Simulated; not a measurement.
# BiBa2Sb2K2H2F4, r2SCAN: a self-consistent calculation at fixed positions

Program: an electronic-structure code (development build), plane waves with its own PAW datasets. The cell is a stack of two films. It was generated, and needn't be a real material.

## Input

Lengths are in Å, energies in eV and positions fractional. Keys for the starting density, mixing and convergence are left out.

```yaml
crystal:
  lattice:
    - [5.174331, -0.023158, 0.037981]
    - [-2.342754, -5.433572, -0.012224]
    - [0.082305, -0.010187, 10.893118]
  atoms:
    - { symbol: Bi, position: [0.228915, 0.398666, 0.3051] }
    - { symbol: Ba, position: [0.531562, 0.052981, 0.47979] }
    - { symbol: Ba, position: [0.889228, 0.738939, 0.133729] }
    - { symbol: Sb, position: [0.612579, 0.189134, 0.121038] }
    - { symbol: Sb, position: [0.828848, 0.612672, 0.48032] }
    - { symbol: K, position: [0.628453, 0.434852, 0.696709] }
    - { symbol: K, position: [0.297966, 0.689621, 0.868287] }
    - { symbol: H, position: [0.82967, 0.24136, 0.885382] }
    - { symbol: H, position: [0.123845, 0.92646, 0.70147] }
    - { symbol: F, position: [0.005425, 0.301605, 0.926558] }
    - { symbol: F, position: [0.042486, 0.735079, 0.749761] }
    - { symbol: F, position: [0.623549, 0.135116, 0.835104] }
    - { symbol: F, position: [0.18876, 0.112003, 0.643976] }
kpoints:
  mp_grid: { grid: [4, 4, 2], shift: [0.5, 0.5, 0.5] }
magnetization:
  spin_polarized: false
scf:
  occupations: { method: fermi_dirac }
  lower_state_search: "off"
hamiltonian:
  pseudopotentials: { kind: paw }
  xc: r2scan
basis:
  ecutwfc: 500
```

## Result

- Free energy: -43699.1085 eV per cell, -3361.4699 eV per atom (its zero depends on the PAW datasets)
- Energy extrapolated to zero smearing: -43699.0434 eV per cell
- Valence electrons: 113
- k-points at the start of the run: 16
- Spin: not polarised

Electrons near each atom are the smooth valence density's integral over a sphere (radii in Å: Bi 1.40, Ba 1.40, Sb 1.40, K 1.40, H 0.66, F 0.96). The spheres may overlap, only waves up to 11 Å⁻¹ are summed, and the values aren't ionic charges.

| Atom | Electrons |
|---|---|
| Bi 1 | 12.74 |
| Ba 2 | 7.40 |
| Ba 3 | 7.40 |
| Sb 4 | 13.12 |
| Sb 5 | 13.25 |
| K 6 | 8.12 |
| K 7 | 8.19 |
| H 8 | 1.32 |
| H 9 | 0.80 |
| F 10 | 6.91 |
| F 11 | 6.86 |
| F 12 | 6.83 |
| F 13 | 6.78 |

Long-wave Fourier components of the smooth valence density, as its integral over the cell times exp(-iG·r), in electrons:

| h k l | d, Å | Re | Im |
|---|---|---|---|
| 0 0 1 | 10.892 | -2.86 | 4.06 |
| 0 0 2 | 5.446 | -4.67 | 0.82 |
| 0 1 0 | 5.444 | -10.5 | -11.8 |
| 0 1 1 | 4.873 | 0.10 | -3.18 |
| 0 1 -1 | 4.866 | 13.7 | -13.4 |
| 1 0 0 | 4.760 | 1.26 | 7.35 |
| 1 -1 0 | 4.582 | -13.1 | -18.5 |
| 1 0 1 | 4.385 | 0.13 | 3.99 |
| 1 0 -1 | 4.339 | -3.78 | -2.66 |
| 1 -1 1 | 4.242 | -7.47 | 8.34 |
| 1 -1 -1 | 4.205 | -26.1 | 19.7 |
| 0 1 2 | 3.854 | -0.59 | -7.63 |
| 0 1 -2 | 3.847 | 7.43 | 14.3 |
| 0 0 3 | 3.631 | -15.5 | -8.04 |

This state isn't known to be the ground state.
